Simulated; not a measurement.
# O6Sr2CuTe, a composed functional: a self-consistent calculation at fixed positions

Program: an electronic-structure code (development build), plane waves with its own PAW datasets. The cell is strained, with displaced atoms. It was generated, and needn't be a real material.

## Input

Lengths are in Å, energies in eV and positions fractional. Keys for the starting density, mixing and convergence are left out.

```yaml
crystal:
  lattice:
    - [0.013598, 5.394743, -0.004048]
    - [5.397578, 0.013598, -0.014474]
    - [2.71687, 2.707326, -4.20923]
  atoms:
    - { symbol: O, position: [0.241931, 0.288018, 0.970912] }
    - { symbol: O, position: [0.31912, 0.816748, 0.985426] }
    - { symbol: O, position: [0.789138, 0.715935, 0.999334] }
    - { symbol: O, position: [0.716127, 0.225156, 0.993712] }
    - { symbol: O, position: [0.288959, 0.29471, 0.412857] }
    - { symbol: O, position: [0.715615, 0.728729, 0.549332] }
    - { symbol: Sr, position: [0.759834, 0.251862, 0.501191] }
    - { symbol: Sr, position: [0.253696, 0.756558, 0.495009] }
    - { symbol: Cu, position: [0.989866, 0.00365, 0.021989] }
    - { symbol: Te, position: [0.474335, 0.497459, 0.012552] }
kpoints:
  mp_grid: { grid: [4, 4, 4], shift: [0.5, 0.5, 0.0] }
magnetization:
  spin_polarized: false
scf:
  occupations: { method: fermi_dirac }
  lower_state_search: "off"
hamiltonian:
  pseudopotentials: { kind: paw }
  xc:
    exchange: { pbe: { weight: 1.0, kappa: 1.199, mu: 0.1301 } }
    correlation: pbesol
basis:
  ecutwfc: 420
```

## Result

- Free energy: -23872.5035 eV per cell, -2387.2503 eV per atom (its zero depends on the PAW datasets)
- Energy extrapolated to zero smearing: -23872.4530 eV per cell
- Valence electrons: 91
- k-points at the start of the run: 32
- Spin: not polarised

Electrons near each atom are the smooth valence density's integral over a sphere (radii in Å: O 0.95, Sr 1.40, Cu 1.40, Te 1.40). The spheres may overlap, only waves up to 11 Å⁻¹ are summed, and the values aren't ionic charges.

| Atom | Electrons |
|---|---|
| O 1 | 5.81 |
| O 2 | 5.77 |
| O 3 | 5.69 |
| O 4 | 5.73 |
| O 5 | 5.94 |
| O 6 | 5.72 |
| Sr 7 | 8.05 |
| Sr 8 | 8.05 |
| Cu 9 | 19.15 |
| Te 10 | 16.05 |

Long-wave Fourier components of the smooth valence density, as its integral over the cell times exp(-iG·r), in electrons:

| h k l | d, Å | Re | Im |
|---|---|---|---|
| 0 1 1 | 4.552 | 3.42 | -2.33 |
| 1 0 1 | 4.542 | 1.34 | -2.25 |
| 1 0 0 | 4.536 | 0.70 | -0.51 |
| 0 1 0 | 4.530 | 3.21 | -0.73 |
| 0 0 1 | 4.200 | 26.2 | -2.73 |
| 1 1 1 | 3.825 | 23.0 | -0.79 |
| 1 -1 0 | 3.806 | 24.0 | 2.71 |
| 1 1 2 | 2.835 | 21.8 | -6.19 |
| 1 -1 -1 | 2.824 | 22.5 | 4.20 |
| 1 1 0 | 2.821 | 21.6 | 1.46 |
| 1 -1 1 | 2.816 | 22.4 | -2.29 |
| 0 2 1 | 2.699 | 23.6 | -2.60 |
| 2 0 1 | 2.697 | 23.9 | 3.91 |
| 0 1 2 | 2.491 | 10.9 | -2.09 |

This state isn't known to be the ground state.
